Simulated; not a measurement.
# Cd4Sb3K, PBE: a self-consistent calculation at fixed positions

Program: an electronic-structure code (development build), plane waves with its own PAW datasets. The cell is a known structure type with other elements put in, then strained and with its atoms displaced. It was generated, and needn't be a real material.

## Input

Lengths are in Å, energies in eV and positions fractional. Keys for the starting density, mixing and convergence are left out.

```yaml
crystal:
  lattice:
    - [2.291977, 4.024994, -0.048736]
    - [-2.251998, 4.001913, -0.13524]
    - [0.218246, -2.959984, 12.854162]
  atoms:
    - { symbol: Cd, position: [0.074053, 0.11455, 0.263947] }
    - { symbol: Cd, position: [0.897227, 0.91777, 0.735315] }
    - { symbol: Cd, position: [0.221361, 0.32585, 0.887394] }
    - { symbol: Cd, position: [0.73307, 0.69925, 0.10129] }
    - { symbol: Sb, position: [0.230041, 0.252406, 0.689124] }
    - { symbol: Sb, position: [0.77631, 0.756055, 0.319811] }
    - { symbol: Sb, position: [0.058403, 0.975548, 0.002961] }
    - { symbol: K, position: [0.532736, 0.522321, 0.498059] }
kpoints:
  mp_grid: { grid: [5, 5, 2], shift: [0.5, 0.0, 0.5] }
magnetization:
  spin_polarized: false
scf:
  occupations: { method: fermi_dirac }
  lower_state_search: "off"
hamiltonian:
  pseudopotentials: { kind: paw }
  xc: pbe
basis:
  ecutwfc: 420
```

## Result

- Free energy: -54009.5140 eV per cell, -6751.1892 eV per atom (its zero depends on the PAW datasets)
- Energy extrapolated to zero smearing: -54009.5029 eV per cell
- Valence electrons: 134
- k-points at the start of the run: 25
- Spin: not polarised

Electrons near each atom are the smooth valence density's integral over a sphere (radii in Å: Cd 1.40, Sb 1.40, K 1.40). The spheres may overlap, only waves up to 11 Å⁻¹ are summed, and the values aren't ionic charges.

| Atom | Electrons |
|---|---|
| Cd 1 | 18.84 |
| Cd 2 | 18.86 |
| Cd 3 | 18.81 |
| Cd 4 | 18.72 |
| Sb 5 | 13.36 |
| Sb 6 | 13.30 |
| Sb 7 | 13.18 |
| K 8 | 7.85 |

Long-wave Fourier components of the smooth valence density, as its integral over the cell times exp(-iG·r), in electrons:

| h k l | d, Å | Re | Im |
|---|---|---|---|
| 0 0 1 | 12.776 | 21.3 | 1.00 |
| 0 0 2 | 6.388 | -24.7 | 1.13 |
| 0 0 3 | 4.259 | 21.0 | -4.09 |
| 1 1 -1 | 4.007 | 22.0 | -0.89 |
| 1 0 0 | 3.954 | 34.7 | -0.14 |
| 0 1 -1 | 3.895 | -14.7 | 2.37 |
| 0 1 0 | 3.891 | 18.0 | 0.90 |
| 1 1 0 | 3.890 | -21.9 | -5.38 |
| 1 0 -1 | 3.881 | -9.17 | -5.91 |
| 1 1 -2 | 3.761 | 19.9 | -3.63 |
| 1 0 1 | 3.682 | 34.2 | -4.03 |
| 0 1 -2 | 3.580 | -36.8 | 10.6 |
| 0 1 1 | 3.570 | 23.0 | 1.20 |
| 1 0 -2 | 3.511 | -39.3 | -5.89 |

This state isn't known to be the ground state.
